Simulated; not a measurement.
# H8Ta2Lu2, a composed functional: a self-consistent calculation at fixed positions

Program: an electronic-structure code (development build), plane waves with its own PAW datasets. The cell is a known structure type with other elements put in, then strained and with its atoms displaced. It was generated, and needn't be a real material.

## Input

Lengths are in Å, energies in eV and positions fractional. Keys for the starting density, mixing and convergence are left out.

```yaml
crystal:
  lattice:
    - [5.000192, -0.022587, -0.092257]
    - [-0.02338, 5.229189, -0.103454]
    - [-0.600235, -0.093695, 4.802028]
  atoms:
    - { symbol: H, position: [0.117391, 0.081738, 0.23462] }
    - { symbol: H, position: [0.409193, 0.101279, 0.7639] }
    - { symbol: H, position: [0.909564, 0.931478, 0.760609] }
    - { symbol: H, position: [0.584655, 0.947409, 0.210585] }
    - { symbol: H, position: [0.501999, 0.415745, 0.300344] }
    - { symbol: H, position: [0.022103, 0.465859, 0.72913] }
    - { symbol: H, position: [0.512007, 0.58326, 0.764832] }
    - { symbol: H, position: [0.996288, 0.56551, 0.258955] }
    - { symbol: Ta, position: [0.296, 0.299892, 0.036815] }
    - { symbol: Ta, position: [0.749094, 0.702105, 0.990693] }
    - { symbol: Lu, position: [0.231227, 0.756267, 0.526739] }
    - { symbol: Lu, position: [0.725797, 0.26076, 0.476235] }
kpoints:
  mp_grid: { grid: [4, 4, 4], shift: [0.5, 0.0, 0.5] }
magnetization:
  spin_polarized: false
scf:
  occupations: { method: fermi_dirac }
  lower_state_search: "off"
hamiltonian:
  pseudopotentials: { kind: paw }
  xc: { exchange: r2scan, correlation: pbesol }
basis:
  ecutwfc: 500
```

## Result

- Free energy: -49553.0563 eV per cell, -4129.4214 eV per atom (its zero depends on the PAW datasets)
- Energy extrapolated to zero smearing: -49552.9940 eV per cell
- Valence electrons: 84
- k-points at the start of the run: 32
- Spin: not polarised

Electrons near each atom are the smooth valence density's integral over a sphere (radii in Å: H 0.66, Ta 1.40, Lu 1.40). The spheres may overlap, only waves up to 11 Å⁻¹ are summed, and the values aren't ionic charges.

| Atom | Electrons |
|---|---|
| H 1 | 0.71 |
| H 2 | 0.73 |
| H 3 | 0.70 |
| H 4 | 0.70 |
| H 5 | 0.96 |
| H 6 | 0.71 |
| H 7 | 0.85 |
| H 8 | 0.77 |
| Ta 9 | 11.31 |
| Ta 10 | 11.27 |
| Lu 11 | 22.96 |
| Lu 12 | 23.18 |

Long-wave Fourier components of the smooth valence density, as its integral over the cell times exp(-iG·r), in electrons:

| h k l | d, Å | Re | Im |
|---|---|---|---|
| 0 1 0 | 5.226 | -6.94 | -0.09 |
| 1 0 0 | 4.950 | -3.84 | 0.20 |
| 0 0 1 | 4.787 | -22.3 | -1.29 |
| 1 0 -1 | 3.716 | -5.48 | -0.82 |
| 1 -1 0 | 3.619 | -20.9 | -9.67 |
| 0 1 -1 | 3.603 | 4.94 | -0.24 |
| 1 1 0 | 3.568 | 22.6 | 5.50 |
| 0 1 1 | 3.462 | -11.8 | 1.04 |
| 1 0 1 | 3.219 | 1.95 | 1.82 |
| 1 1 -1 | 3.058 | -46.9 | -2.60 |
| 1 -1 -1 | 3.000 | 46.1 | 6.09 |
| 1 -1 1 | 2.786 | 42.8 | 3.49 |
| 1 1 1 | 2.698 | -40.7 | -0.23 |
| 0 2 0 | 2.613 | -37.3 | 2.97 |

This state isn't known to be the ground state.
